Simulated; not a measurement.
# Fe2In3BiS8, r2SCAN: a self-consistent calculation at fixed positions

Program: an electronic-structure code (development build), plane waves with its own PAW datasets. The cell is a crystal's, with a point defect. It was generated, and needn't be a real material.

## Input

Lengths are in Å, energies in eV and positions fractional. Keys for the starting density, mixing and convergence are left out.

```yaml
crystal:
  lattice:
    - [0.022553, 5.361507, 5.258485]
    - [5.370131, 0.011113, 5.269925]
    - [5.425228, 5.428044, -0.043984]
  atoms:
    - { symbol: Fe, position: [0.968052, 0.991309, 0.983062] }
    - { symbol: Fe, position: [0.259326, 0.289062, 0.223144] }
    - { symbol: In, position: [0.633829, 0.629629, 0.602793] }
    - { symbol: Bi, position: [0.112892, 0.613561, 0.663764] }
    - { symbol: In, position: [0.624636, 0.593438, 0.134056] }
    - { symbol: In, position: [0.621028, 0.115296, 0.633094] }
    - { symbol: S, position: [0.40312, 0.385586, 0.389023] }
    - { symbol: S, position: [0.365199, 0.875988, 0.868632] }
    - { symbol: S, position: [0.388232, 0.40088, 0.842513] }
    - { symbol: S, position: [0.860472, 0.429581, 0.856963] }
    - { symbol: S, position: [0.816899, 0.392974, 0.380897] }
    - { symbol: S, position: [0.872688, 0.824396, 0.829518] }
    - { symbol: S, position: [0.375011, 0.852704, 0.405572] }
    - { symbol: S, position: [0.878524, 0.874341, 0.377941] }
kpoints:
  mp_grid: { grid: [3, 3, 3], shift: [0.0, 0.0, 0.0] }
magnetization:
  spin_polarized: false
scf:
  occupations: { method: fermi_dirac }
  lower_state_search: "off"
hamiltonian:
  pseudopotentials: { kind: paw }
  xc: r2scan
basis:
  ecutwfc: 500
```

## Result

- Free energy: -45460.4743 eV per cell, -3247.1767 eV per atom (its zero depends on the PAW datasets)
- Energy extrapolated to zero smearing: -45460.3314 eV per cell
- Valence electrons: 134
- k-points at the start of the run: 14
- Spin: not polarised

Electrons near each atom are the smooth valence density's integral over a sphere (radii in Å: Fe 1.40, In 1.40, Bi 1.40, S 1.32). The spheres may overlap, only waves up to 11 Å⁻¹ are summed, and the values aren't ionic charges.

| Atom | Electrons |
|---|---|
| Fe 1 | 15.03 |
| Fe 2 | 15.03 |
| In 3 | 11.53 |
| Bi 4 | 13.38 |
| In 5 | 11.66 |
| In 6 | 11.49 |
| S 7 | 5.52 |
| S 8 | 5.29 |
| S 9 | 5.49 |
| S 10 | 5.58 |
| S 11 | 5.49 |
| S 12 | 5.91 |
| S 13 | 5.35 |
| S 14 | 5.33 |

Long-wave Fourier components of the smooth valence density, as its integral over the cell times exp(-iG·r), in electrons:

| h k l | d, Å | Re | Im |
|---|---|---|---|
| 0 0 1 | 6.245 | -2.15 | 7.62 |
| 1 1 1 | 6.176 | -4.11 | -1.56 |
| 0 1 0 | 6.161 | -10.7 | 5.77 |
| 1 0 0 | 6.143 | -2.92 | 5.84 |
| 1 0 1 | 5.389 | 4.75 | 3.48 |
| 0 1 1 | 5.386 | -5.17 | 1.33 |
| 1 1 0 | 5.286 | 0.54 | 8.73 |
| 1 1 2 | 3.837 | 26.1 | -1.37 |
| 0 1 -1 | 3.793 | 25.7 | -6.17 |
| 1 0 -1 | 3.784 | 24.7 | -7.50 |
| 1 -1 0 | 3.782 | 24.6 | -1.84 |
| 1 2 1 | 3.761 | 25.7 | 1.75 |
| 2 1 1 | 3.754 | 24.0 | 2.28 |
| 1 0 2 | 3.268 | 13.5 | 27.1 |

This state isn't known to be the ground state.
